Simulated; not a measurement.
# Ca2I2F2, PBE0: a self-consistent calculation at fixed positions

Program: an electronic-structure code (development build), plane waves with its own PAW datasets. The cell is a known structure type with other elements put in, then strained and with its atoms displaced. It was generated, and needn't be a real material.

## Input

Lengths are in Å, energies in eV and positions fractional. Keys for the starting density, mixing and convergence are left out.

```yaml
crystal:
  lattice:
    - [4.502756, 0.001379, -0.037831]
    - [0.001379, 4.528619, 0.030892]
    - [-0.06472, 0.05285, 7.805483]
  atoms:
    - { symbol: Ca, position: [0.280433, 0.280967, 0.170695] }
    - { symbol: Ca, position: [0.745487, 0.730256, 0.837818] }
    - { symbol: I, position: [0.221925, 0.196032, 0.648085] }
    - { symbol: I, position: [0.728416, 0.717377, 0.346964] }
    - { symbol: F, position: [0.717704, 0.249285, 0.995952] }
    - { symbol: F, position: [0.269447, 0.76145, 0.007747] }
kpoints:
  mp_grid: { grid: [3, 2, 1], shift: [0, 0, 0] }
magnetization:
  spin_polarized: false
scf:
  occupations: { method: fermi_dirac, width: 0.022 }
hamiltonian:
  pseudopotentials: { kind: paw }
  xc: pbe0
basis:
  ecutwfc: 420
```

## Result

The hybrid ran on the mesh above. Its free energy and density were then corrected to a 4×4×3 mesh, by adding the change that a PBE run showed between the two meshes.

- Free energy: -20296.1783 eV per cell, -3382.6964 eV per atom (its zero depends on the PAW datasets)
- Valence electrons: 68
- k-points at the start of the run: 4
- Spin: not polarised

Electrons near each atom are the smooth valence density's integral over a sphere (radii in Å: Ca 1.40, I 1.40, F 0.96). The spheres may overlap, only waves up to 11 Å⁻¹ are summed, and the values aren't ionic charges.

| Atom | Electrons |
|---|---|
| Ca 1 | 8.21 |
| Ca 2 | 8.18 |
| I 3 | 15.14 |
| I 4 | 15.15 |
| F 5 | 6.72 |
| F 6 | 6.71 |

Long-wave Fourier components of the smooth valence density, as its integral over the cell times exp(-iG·r), in electrons:

| h k l | d, Å | Re | Im |
|---|---|---|---|
| 0 0 1 | 7.804 | 4.13 | -0.68 |
| 0 1 0 | 4.528 | -0.08 | 0.54 |
| 1 0 0 | 4.502 | -3.16 | 0.12 |
| 0 1 1 | 3.940 | 6.86 | 6.21 |
| 1 0 -1 | 3.928 | -11.1 | -3.56 |
| 0 0 2 | 3.902 | -2.05 | -0.18 |
| 0 1 -1 | 3.894 | -9.97 | -5.44 |
| 1 0 1 | 3.872 | 4.86 | 4.63 |
| 1 1 0 | 3.194 | -19.1 | -7.40 |
| 1 -1 0 | 3.192 | 21.3 | -3.85 |
| 1 -1 -1 | 2.977 | -18.3 | 0.60 |
| 0 1 2 | 2.976 | -25.9 | -5.13 |
| 1 0 -2 | 2.973 | 27.9 | 2.02 |
| 1 1 -1 | 2.958 | 12.5 | 5.00 |

This state isn't known to be the ground state.
